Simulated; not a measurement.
# F6PtMn, r2SCAN +U: a self-consistent calculation at fixed positions

Program: an electronic-structure code (development build), plane waves with its own PAW datasets. The cell is strained, with displaced atoms. It was generated, and needn't be a real material.

## Input

Lengths are in Å, energies in eV and positions fractional. Keys for the starting density, mixing and convergence are left out.

```yaml
crystal:
  lattice:
    - [5.092753, -0.006576, -0.000909]
    - [-2.552072, 4.440086, 0.047809]
    - [0.00295, -2.906905, 4.77439]
  atoms:
    - { symbol: F, position: [0.223737, 0.888466, 0.773466] }
    - { symbol: F, position: [0.871827, 0.107133, 0.751] }
    - { symbol: F, position: [0.654089, 0.517307, 0.760485] }
    - { symbol: F, position: [0.761367, 0.113035, 0.24587] }
    - { symbol: F, position: [0.11068, 0.867357, 0.218743] }
    - { symbol: F, position: [0.3641, 0.476948, 0.241652] }
    - { symbol: Pt, position: [0.010551, 0.003066, 0.993262] }
    - { symbol: Mn, position: [0.49906, 0.993487, 0.501823] }
kpoints:
  mp_grid: { grid: [4, 5, 4], shift: [0.5, 0.0, 0.5] }
magnetization:
  spin_polarized: true
scf:
  occupations: { method: gaussian, width: 0.0619 }
hamiltonian:
  pseudopotentials: { kind: paw }
  xc: r2scan
  hubbard:
    projectors: all-electron-ortho-atomic
    sites: [{ species: Mn, l: d, u: 4.78, j: 0.88 }]
basis:
  ecutwfc: 500
```

## Result

- Free energy: -21297.3160 eV per cell, -2662.1645 eV per atom (its zero depends on the PAW datasets)
- Energy extrapolated to zero smearing: -21297.3160 eV per cell
- Valence electrons: 75
- k-points at the start of the run: 40
- Spin: collinear
- Total spin moment of the cell: about 5.0 μB

Electrons near each atom are the smooth valence density's integral over a sphere (radii in Å: F 0.96, Pt 1.40, Mn 1.40). The spheres may overlap, only waves up to 11 Å⁻¹ are summed, and the values aren't ionic charges. The spin moments are the program's own, from other spheres that don't overlap.

| Atom | Electrons | Spin moment, μB |
|---|---|---|
| F 1 | 6.92 | 0.01 |
| F 2 | 6.80 | 0.02 |
| F 3 | 6.76 | 0.01 |
| F 4 | 6.77 | 0.02 |
| F 5 | 6.80 | 0.01 |
| F 6 | 6.77 | 0.02 |
| Pt 7 | 18.12 | 0.04 |
| Mn 8 | 14.09 | 4.17 |

Eigenvalues of the Hubbard occupation matrices (spin up; spin down):

- Mn 8 3d: 0.98 0.98 1.00 1.00 1.00; 0.02 0.02 0.02 0.06 0.06

Long-wave Fourier components of the smooth valence density, as its integral over the cell times exp(-iG·r), in electrons:

| h k l | d, Å | Re | Im |
|---|---|---|---|
| 0 0 1 | 4.805 | 4.87 | 0.74 |
| 1 -1 0 | 4.240 | 4.11 | -1.20 |
| 1 0 0 | 4.231 | 4.28 | 0.14 |
| 0 1 -1 | 4.215 | 3.49 | -0.76 |
| 0 1 0 | 3.814 | 30.0 | 0.63 |
| 1 -1 1 | 3.751 | 30.3 | -2.21 |
| 1 0 -1 | 3.746 | 30.0 | -3.24 |
| 1 -1 -1 | 2.808 | 14.1 | -2.95 |
| 1 0 1 | 2.805 | 15.4 | -0.84 |
| 0 1 -2 | 2.768 | 14.5 | 0.14 |
| 1 -2 1 | 2.560 | 5.51 | 0.05 |
| 1 1 -1 | 2.555 | 4.99 | -0.94 |
| 2 -1 0 | 2.546 | 4.44 | -2.50 |
| 0 1 1 | 2.441 | -0.66 | 1.54 |

This state isn't known to be the ground state.
